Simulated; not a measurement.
# Sb2Te4Sn, PBE: a self-consistent calculation at fixed positions

Program: an electronic-structure code (development build), plane waves with its own PAW datasets. The cell is a crystal's, with a point defect. It was generated, and needn't be a real material.

## Input

Lengths are in Å, energies in eV and positions fractional. Keys for the starting density, mixing and convergence are left out.

```yaml
crystal:
  lattice:
    - [4.21932, -0.001791, -0.011426]
    - [-2.111211, 3.61118, -0.00219]
    - [-2.147025, 1.174894, 13.558656]
  atoms:
    - { symbol: Sb, position: [0.388855, 0.509658, 0.307746] }
    - { symbol: Te, position: [0.53401, 0.441846, 0.69925] }
    - { symbol: Te, position: [0.127277, 0.816502, 0.423733] }
    - { symbol: Te, position: [0.874298, 0.169148, 0.579911] }
    - { symbol: Sn, position: [0.975771, 0.031002, 0.995053] }
    - { symbol: Sb, position: [0.26779, 0.678164, 0.88002] }
    - { symbol: Te, position: [0.674469, 0.273993, 0.150747] }
kpoints:
  mp_grid: { grid: [5, 5, 2], shift: [0.5, 0.5, 0.0] }
magnetization:
  spin_polarized: false
scf:
  occupations: { method: fermi_dirac }
  lower_state_search: "off"
hamiltonian:
  pseudopotentials: { kind: paw }
  xc: pbe
basis:
  ecutwfc: 420
```

## Result

- Free energy: -46911.9438 eV per cell, -6701.7063 eV per atom (its zero depends on the PAW datasets)
- Energy extrapolated to zero smearing: -46911.8917 eV per cell
- Valence electrons: 108
- k-points at the start of the run: 26
- Spin: not polarised

Electrons near each atom are the smooth valence density's integral over a sphere (radii in Å: Sb 1.40, Te 1.40, Sn 1.40). The spheres may overlap, only waves up to 11 Å⁻¹ are summed, and the values aren't ionic charges.

| Atom | Electrons |
|---|---|
| Sb 1 | 13.02 |
| Te 2 | 14.03 |
| Te 3 | 14.15 |
| Te 4 | 14.08 |
| Sn 5 | 12.23 |
| Sb 6 | 13.11 |
| Te 7 | 14.03 |

Long-wave Fourier components of the smooth valence density, as its integral over the cell times exp(-iG·r), in electrons:

| h k l | d, Å | Re | Im |
|---|---|---|---|
| 0 0 1 | 13.555 | -4.12 | -0.77 |
| 0 0 2 | 6.778 | 3.07 | 0.57 |
| 0 0 3 | 4.518 | 9.11 | 4.57 |
| 1 -1 -1 | 3.631 | 4.63 | -0.99 |
| 1 0 0 | 3.625 | 0.02 | -3.37 |
| 0 1 0 | 3.598 | -7.34 | -6.06 |
| 1 0 -1 | 3.589 | -0.94 | 0.47 |
| 1 -1 0 | 3.586 | 0.74 | 3.65 |
| 0 1 1 | 3.552 | 1.65 | -1.90 |
| 1 -1 -2 | 3.433 | -2.69 | 5.61 |
| 1 0 1 | 3.421 | -2.47 | 2.27 |
| 0 1 -1 | 3.407 | 4.58 | 0.14 |
| 0 0 4 | 3.389 | -12.8 | 9.26 |
| 1 0 -2 | 3.332 | -3.96 | -4.33 |

This state isn't known to be the ground state.
